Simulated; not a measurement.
# F6YRb2K, PBE: a self-consistent calculation at fixed positions

Program: an electronic-structure code (development build), plane waves with its own PAW datasets. The cell is disordered. It was generated, and needn't be a real material.

## Input

Lengths are in Å, energies in eV and positions fractional. Keys for the starting density, mixing and convergence are left out.

```yaml
crystal:
  lattice:
    - [4.94338, 0.101236, -0.572256]
    - [0.071937, 7.0281, 0.495389]
    - [-0.734256, -0.139847, 6.214133]
  atoms:
    - { symbol: F, position: [0.618462, 0.820359, 0.956332] }
    - { symbol: F, position: [0.146603, 0.056749, 0.458258] }
    - { symbol: F, position: [0.454574, 0.738253, 0.529855] }
    - { symbol: F, position: [0.077876, 0.798614, 0.694983] }
    - { symbol: F, position: [0.049828, 0.276788, 0.523813] }
    - { symbol: F, position: [0.42286, 0.307711, 0.322201] }
    - { symbol: "Y", position: [0.263215, 0.026562, 0.08406] }
    - { symbol: Rb, position: [0.992155, 0.603438, 0.266737] }
    - { symbol: Rb, position: [0.38215, 0.472669, 0.842709] }
    - { symbol: K, position: [0.681338, 0.06122, 0.63811] }
kpoints:
  mp_grid: { grid: [4, 3, 3], shift: [0.5, 0.0, 0.5] }
magnetization:
  spin_polarized: false
scf:
  occupations: { method: fermi_dirac }
  lower_state_search: "off"
hamiltonian:
  pseudopotentials: { kind: paw }
  xc: pbe
basis:
  ecutwfc: 420
```

## Result

- Free energy: -16773.9447 eV per cell, -1677.3945 eV per atom (its zero depends on the PAW datasets)
- Energy extrapolated to zero smearing: -16773.8643 eV per cell
- Valence electrons: 80
- k-points at the start of the run: 18
- Spin: not polarised

Electrons near each atom are the smooth valence density's integral over a sphere (radii in Å: F 0.96, Y 1.40, Rb 1.40, K 1.40). The spheres may overlap, only waves up to 11 Å⁻¹ are summed, and the values aren't ionic charges.

| Atom | Electrons |
|---|---|
| F 1 | 6.63 |
| F 2 | 6.61 |
| F 3 | 6.63 |
| F 4 | 6.62 |
| F 5 | 6.64 |
| F 6 | 6.62 |
| Y 7 | 8.51 |
| Rb 8 | 7.47 |
| Rb 9 | 7.47 |
| K 10 | 7.90 |

Long-wave Fourier components of the smooth valence density, as its integral over the cell times exp(-iG·r), in electrons:

| h k l | d, Å | Re | Im |
|---|---|---|---|
| 0 1 0 | 7.034 | 9.93 | 3.11 |
| 0 0 1 | 6.081 | -13.3 | 3.00 |
| 1 0 0 | 4.840 | -2.91 | -15.9 |
| 0 1 1 | 4.726 | -9.76 | 11.8 |
| 0 1 -1 | 4.484 | 6.07 | 4.00 |
| 1 0 -1 | 4.306 | -3.19 | 6.25 |
| 1 1 0 | 4.052 | -4.16 | -1.60 |
| 1 -1 0 | 3.925 | 6.67 | 1.65 |
| 1 -1 -1 | 3.684 | 16.2 | -3.38 |
| 1 1 -1 | 3.661 | -0.87 | -7.02 |
| 0 2 0 | 3.517 | -4.43 | 0.27 |
| 1 0 1 | 3.419 | -13.9 | 1.61 |
| 1 1 1 | 3.142 | -11.3 | 12.3 |
| 0 2 1 | 3.117 | 5.24 | 4.14 |

This state isn't known to be the ground state.
